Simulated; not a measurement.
# Ge2Mn2Tl, a composed functional: a self-consistent calculation at fixed positions

Program: an electronic-structure code (development build), plane waves with its own PAW datasets. The cell is a known structure type with other elements put in, then strained and with its atoms displaced. It was generated, and needn't be a real material.

## Input

Lengths are in Å, energies in eV and positions fractional. Keys for the starting density, mixing and convergence are left out.

```yaml
crystal:
  lattice:
    - [-0.000442, 4.097474, -0.002704]
    - [4.09406, -0.000442, -0.00085]
    - [2.047959, 2.052175, -5.554771]
  atoms:
    - { symbol: Ge, position: [0.406351, 0.3828, 0.20066] }
    - { symbol: Ge, position: [0.596423, 0.621422, 0.807767] }
    - { symbol: Mn, position: [0.764333, 0.254493, 0.496967] }
    - { symbol: Mn, position: [0.237798, 0.711073, 0.530284] }
    - { symbol: Tl, position: [0.996731, 0.046797, 0.998375] }
kpoints:
  mp_grid: { grid: [5, 5, 3], shift: [0.0, 0.5, 0.5] }
magnetization:
  spin_polarized: false
scf:
  occupations: { method: fermi_dirac }
  lower_state_search: "off"
hamiltonian:
  pseudopotentials: { kind: paw }
  xc: { exchange: rpw86, correlation: pbe }
basis:
  ecutwfc: 420
```

## Result

- Free energy: -28021.5819 eV per cell, -5604.3164 eV per atom (its zero depends on the PAW datasets)
- Energy extrapolated to zero smearing: -28021.4121 eV per cell
- Valence electrons: 71
- k-points at the start of the run: 38
- Spin: not polarised

Electrons near each atom are the smooth valence density's integral over a sphere (radii in Å: Ge 1.40, Mn 1.40, Tl 1.40). The spheres may overlap, only waves up to 11 Å⁻¹ are summed, and the values aren't ionic charges.

| Atom | Electrons |
|---|---|
| Ge 1 | 13.14 |
| Ge 2 | 13.20 |
| Mn 3 | 14.26 |
| Mn 4 | 14.26 |
| Tl 5 | 11.31 |

Long-wave Fourier components of the smooth valence density, as its integral over the cell times exp(-iG·r), in electrons:

| h k l | d, Å | Re | Im |
|---|---|---|---|
| 0 0 1 | 5.553 | -7.77 | 2.16 |
| 1 0 1 | 3.846 | -8.43 | 0.83 |
| 1 0 0 | 3.842 | -7.47 | 0.32 |
| 0 1 1 | 3.842 | -10.3 | -1.62 |
| 0 1 0 | 3.841 | -11.0 | -2.62 |
| 1 -1 0 | 2.897 | 4.92 | 4.48 |
| 1 1 1 | 2.896 | 5.07 | -2.97 |
| 0 0 2 | 2.776 | 10.9 | -2.42 |
| 1 0 2 | 2.749 | 9.24 | 0.35 |
| 0 1 2 | 2.746 | 10.2 | -1.97 |
| 0 1 -1 | 2.745 | 18.0 | -0.85 |
| 1 0 -1 | 2.745 | 7.30 | -0.13 |
| 1 1 2 | 2.569 | 31.8 | -3.31 |
| 1 -1 1 | 2.569 | 26.7 | -1.94 |

This state isn't known to be the ground state.
